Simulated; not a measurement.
# TbS2Rb, a composed functional: a self-consistent calculation at fixed positions

Program: an electronic-structure code (development build), plane waves with its own PAW datasets. The cell is strained, with displaced atoms. It was generated, and needn't be a real material.

## Input

Lengths are in Å, energies in eV and positions fractional. Keys for the starting density, mixing and convergence are left out.

```yaml
crystal:
  lattice:
    - [2.127026, 3.538989, 0.052414]
    - [-2.094547, 3.520237, -0.106815]
    - [-1.807808, 1.108463, 7.469028]
  atoms:
    - { symbol: Tb, position: [0.475689, 0.006691, 0.510188], spin: 6.0 }
    - { symbol: S, position: [0.2163, 0.543272, 0.698882], spin: 0.0 }
    - { symbol: S, position: [0.766847, 0.453738, 0.292409], spin: 0.0 }
    - { symbol: Rb, position: [0.017705, 0.985159, 0.996889], spin: 0.0 }
kpoints:
  mp_grid: { grid: [5, 5, 3], shift: [0, 0, 0] }
magnetization:
  spin_polarized: true
scf:
  occupations: { method: fermi_dirac }
hamiltonian:
  pseudopotentials: { kind: paw }
  xc:
    exchange: pbe
    correlation: pbe
    exx: { coeff: 0.355, omega: 0.29 }
basis:
  ecutwfc: 420
```

## Result

- Free energy: -15030.7716 eV per cell, -3757.6929 eV per atom (its zero depends on the PAW datasets)
- Energy extrapolated to zero smearing: -15030.7716 eV per cell
- Valence electrons: 40
- k-points at the start of the run: 38
- Spin: collinear
- Total spin moment of the cell: about 6.0 μB

Electrons near each atom are the smooth valence density's integral over a sphere (radii in Å: Tb 1.40, S 1.32, Rb 1.40). The spheres may overlap, only waves up to 11 Å⁻¹ are summed, and the values aren't ionic charges. The spin moments are the program's own, from other spheres that don't overlap.

| Atom | Electrons | Spin moment, μB |
|---|---|---|
| Tb 1 | 16.52 | 6.00 |
| S 2 | 5.43 | -0.03 |
| S 3 | 5.35 | -0.03 |
| Rb 4 | 7.49 | 0.00 |

Long-wave Fourier components of the smooth valence density, as its integral over the cell times exp(-iG·r), in electrons:

| h k l | d, Å | Re | Im |
|---|---|---|---|
| 0 0 1 | 7.540 | -12.5 | 1.10 |
| 0 0 2 | 3.770 | 12.3 | -1.82 |
| 1 0 0 | 3.620 | -6.53 | -2.50 |
| 0 1 1 | 3.516 | -7.55 | 1.90 |
| 0 1 0 | 3.507 | 11.1 | -0.14 |
| 1 1 0 | 3.495 | -6.74 | -1.43 |
| 1 0 -1 | 3.402 | 10.5 | 1.89 |
| 1 1 1 | 3.354 | 10.8 | 0.02 |
| 1 0 1 | 3.141 | 21.5 | 1.07 |
| 1 1 -1 | 3.016 | 20.5 | 2.00 |
| 0 1 2 | 2.941 | 20.1 | -1.04 |
| 0 1 -1 | 2.925 | -4.38 | 0.01 |
| 1 1 2 | 2.761 | -4.96 | 0.50 |
| 1 0 -2 | 2.755 | -4.69 | -3.54 |

This state isn't known to be the ground state. An open f shell has many self-consistent states, and a run often ends in a higher one.
